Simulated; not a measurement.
# Pt11, r2SCAN: a self-consistent calculation at fixed positions

Program: an electronic-structure code (development build), plane waves with its own PAW datasets. The cell is a slab in vacuum. It was generated, and needn't be a real material.

## Input

Lengths are in Å, energies in eV and positions fractional. Keys for the starting density, mixing and convergence are left out.

```yaml
crystal:
  lattice:
    - [2.809251, 0.0, 0.0]
    - [1.385051, 2.413157, 0.0]
    - [0.0, 0.0, 38.816024]
  atoms:
    - { symbol: Pt, position: [0.243257, 0.077199, 0.031702] }
    - { symbol: Pt, position: [0.452179, 0.444481, 0.088583] }
    - { symbol: Pt, position: [0.835615, 0.833135, 0.158086] }
    - { symbol: Pt, position: [0.119891, 0.249087, 0.210705] }
    - { symbol: Pt, position: [0.468903, 0.563309, 0.268369] }
    - { symbol: Pt, position: [0.859119, 0.824328, 0.326885] }
    - { symbol: Pt, position: [0.957023, 0.163233, 0.391099] }
    - { symbol: Pt, position: [0.401392, 0.539485, 0.449925] }
    - { symbol: Pt, position: [0.689416, 0.853592, 0.507495] }
    - { symbol: Pt, position: [0.131781, 0.180698, 0.570529] }
    - { symbol: Pt, position: [0.381637, 0.458422, 0.627061] }
kpoints:
  mp_grid: { grid: [7, 7, 1], shift: [0.0, 0.5, 0.0] }
magnetization:
  spin_polarized: false
scf:
  occupations: { method: fermi_dirac, width: 0.07 }
  lower_state_search: "off"
hamiltonian:
  pseudopotentials: { kind: paw }
  xc: r2scan
basis:
  ecutwfc: 500
```

## Result

- Free energy: -137902.1417 eV per cell, -12536.5583 eV per atom (its zero depends on the PAW datasets)
- Energy extrapolated to zero smearing: -137901.9855 eV per cell
- Valence electrons: 198
- k-points at the start of the run: 25
- Spin: not polarised

Electrons near each atom are the smooth valence density's integral over a sphere (radii in Å: Pt 1.40). The spheres may overlap, only waves up to 11 Å⁻¹ are summed, and the values aren't ionic charges.

| Atom | Electrons |
|---|---|
| Pt 1 | 16.93 |
| Pt 2 | 16.96 |
| Pt 3 | 17.10 |
| Pt 4 | 17.24 |
| Pt 5 | 17.08 |
| Pt 6 | 17.00 |
| Pt 7 | 16.99 |
| Pt 8 | 17.08 |
| Pt 9 | 17.01 |
| Pt 10 | 17.04 |
| Pt 11 | 16.95 |

Long-wave Fourier components of the smooth valence density, as its integral over the cell times exp(-iG·r), in electrons:

| h k l | d, Å | Re | Im |
|---|---|---|---|
| 0 0 1 | 38.816 | -41.0 | -74.7 |
| 0 0 2 | 19.408 | 20.4 | -34.1 |
| 0 0 3 | 12.939 | -3.83 | 3.07 |
| 0 0 4 | 9.704 | -5.47 | -18.5 |
| 0 0 5 | 7.763 | 14.0 | -18.0 |
| 0 0 6 | 6.469 | -4.54 | -2.39 |
| 0 0 7 | 5.545 | -7.26 | -22.1 |
| 0 0 8 | 4.852 | -0.43 | -6.75 |
| 0 0 9 | 4.313 | -11.9 | 3.28 |
| 0 0 10 | 3.882 | 0.84 | -5.61 |
| 0 0 11 | 3.529 | 5.54 | -2.78 |
| 0 0 12 | 3.235 | 3.96 | -0.21 |
| 0 0 13 | 2.986 | -0.58 | -23.5 |
| 0 0 14 | 2.773 | 1.29 | -12.0 |

This state isn't known to be the ground state.
